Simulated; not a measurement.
# K4Cl4, PBE: a self-consistent calculation at fixed positions

Program: an electronic-structure code (development build), plane waves with its own PAW datasets. The cell is disordered. It was generated, and needn't be a real material.

## Input

Lengths are in Å, energies in eV and positions fractional. Keys for the starting density, mixing and convergence are left out.

```yaml
crystal:
  lattice:
    - [6.103333, -0.470887, -0.575799]
    - [-0.815165, 7.349227, 0.496951]
    - [-0.648827, -0.200543, 6.775557]
  atoms:
    - { symbol: K, position: [0.584661, 0.701994, 0.460971] }
    - { symbol: K, position: [0.753944, 0.235946, 0.672279] }
    - { symbol: K, position: [0.142851, 0.024521, 0.386678] }
    - { symbol: K, position: [0.104701, 0.747633, 0.900529] }
    - { symbol: Cl, position: [0.886485, 0.371449, 0.136014] }
    - { symbol: Cl, position: [0.278139, 0.194444, 0.832924] }
    - { symbol: Cl, position: [0.588449, 0.541227, 0.912511] }
    - { symbol: Cl, position: [0.313656, 0.392274, 0.142677] }
kpoints:
  mp_grid: { grid: [3, 3, 3], shift: [0.0, 0.5, 0.0] }
magnetization:
  spin_polarized: false
scf:
  occupations: { method: fermi_dirac }
  lower_state_search: "off"
hamiltonian:
  pseudopotentials: { kind: paw }
  xc: pbe
basis:
  ecutwfc: 420
```

## Result

- Free energy: -10475.4431 eV per cell, -1309.4304 eV per atom (its zero depends on the PAW datasets)
- Energy extrapolated to zero smearing: -10475.3732 eV per cell
- Valence electrons: 64
- k-points at the start of the run: 14
- Spin: not polarised

Electrons near each atom are the smooth valence density's integral over a sphere (radii in Å: K 1.40, Cl 1.28). The spheres may overlap, only waves up to 11 Å⁻¹ are summed, and the values aren't ionic charges.

| Atom | Electrons |
|---|---|
| K 1 | 7.81 |
| K 2 | 7.80 |
| K 3 | 7.81 |
| K 4 | 7.81 |
| Cl 5 | 6.16 |
| Cl 6 | 6.19 |
| Cl 7 | 6.19 |
| Cl 8 | 6.20 |

Long-wave Fourier components of the smooth valence density, as its integral over the cell times exp(-iG·r), in electrons:

| h k l | d, Å | Re | Im |
|---|---|---|---|
| 0 1 0 | 7.273 | -7.49 | -6.82 |
| 0 0 1 | 6.691 | 5.96 | 3.58 |
| 1 0 0 | 5.936 | 0.24 | -3.56 |
| 1 -1 0 | 5.085 | 8.77 | -5.94 |
| 0 1 1 | 4.956 | -11.5 | -1.01 |
| 1 0 -1 | 4.899 | 7.96 | -3.96 |
| 0 1 -1 | 4.893 | -13.1 | -4.67 |
| 1 -1 -1 | 4.410 | -8.75 | -0.71 |
| 1 1 0 | 4.230 | 8.71 | -11.2 |
| 1 0 1 | 4.090 | -0.39 | -8.70 |
| 1 1 -1 | 3.788 | 3.92 | 5.09 |
| 1 -1 1 | 3.764 | 2.54 | -10.8 |
| 0 2 0 | 3.637 | -9.70 | -2.94 |
| 1 1 1 | 3.395 | -6.24 | 13.4 |

This state isn't known to be the ground state.
